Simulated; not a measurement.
# HGeSrIn, PBE: a self-consistent calculation at fixed positions

Program: an electronic-structure code (development build), plane waves with its own PAW datasets. The cell is a known structure type with other elements put in, then strained and with its atoms displaced. It was generated, and needn't be a real material.

## Input

Lengths are in Å, energies in eV and positions fractional. Keys for the starting density, mixing and convergence are left out.

```yaml
crystal:
  lattice:
    - [2.192663, 3.750111, 0.015778]
    - [-2.236759, 3.775569, 0.01441]
    - [0.001616, 0.020589, 5.19336]
  atoms:
    - { symbol: H, position: [0.673508, 0.667122, 0.907578] }
    - { symbol: Ge, position: [0.344112, 0.336634, 0.42823] }
    - { symbol: Sr, position: [0.999049, 0.974527, 0.002418] }
    - { symbol: In, position: [0.675232, 0.662046, 0.562016] }
kpoints:
  mp_grid: { grid: [5, 5, 4], shift: [0.0, 0.5, 0.0] }
magnetization:
  spin_polarized: false
scf:
  occupations: { method: methfessel_paxton, width: 0.0742 }
  lower_state_search: "off"
hamiltonian:
  pseudopotentials: { kind: paw }
  xc: pbe
basis:
  ecutwfc: 420
```

## Result

- Free energy: -13454.2655 eV per cell, -3363.5664 eV per atom (its zero depends on the PAW datasets)
- Energy extrapolated to zero smearing: -13454.2655 eV per cell
- Valence electrons: 38
- k-points at the start of the run: 51
- Spin: not polarised

Electrons near each atom are the smooth valence density's integral over a sphere (radii in Å: H 0.66, Ge 1.40, Sr 1.40, In 1.40). The spheres may overlap, only waves up to 11 Å⁻¹ are summed, and the values aren't ionic charges.

| Atom | Electrons |
|---|---|
| H 1 | 0.68 |
| Ge 2 | 13.00 |
| Sr 3 | 8.00 |
| In 4 | 11.71 |

Long-wave Fourier components of the smooth valence density, as its integral over the cell times exp(-iG·r), in electrons:

| h k l | d, Å | Re | Im |
|---|---|---|---|
| 0 0 1 | 5.193 | -12.7 | -0.95 |
| 0 1 0 | 3.837 | -5.11 | -0.06 |
| 1 0 0 | 3.798 | -4.79 | -0.32 |
| 1 1 0 | 3.763 | -4.06 | 2.56 |
| 0 1 1 | 3.091 | 6.20 | 3.21 |
| 0 1 -1 | 3.081 | 19.2 | 2.35 |
| 1 0 1 | 3.072 | 6.05 | 2.38 |
| 1 0 -1 | 3.059 | 19.1 | 0.73 |
| 1 1 1 | 3.058 | 18.4 | -1.67 |
| 1 1 -1 | 3.035 | 4.94 | -1.67 |
| 0 0 2 | 2.597 | 14.2 | 2.74 |
| 1 -1 0 | 2.215 | 16.7 | -1.29 |
| 1 2 0 | 2.194 | 16.4 | 0.05 |
| 2 1 0 | 2.172 | 16.2 | -1.19 |

This state isn't known to be the ground state.
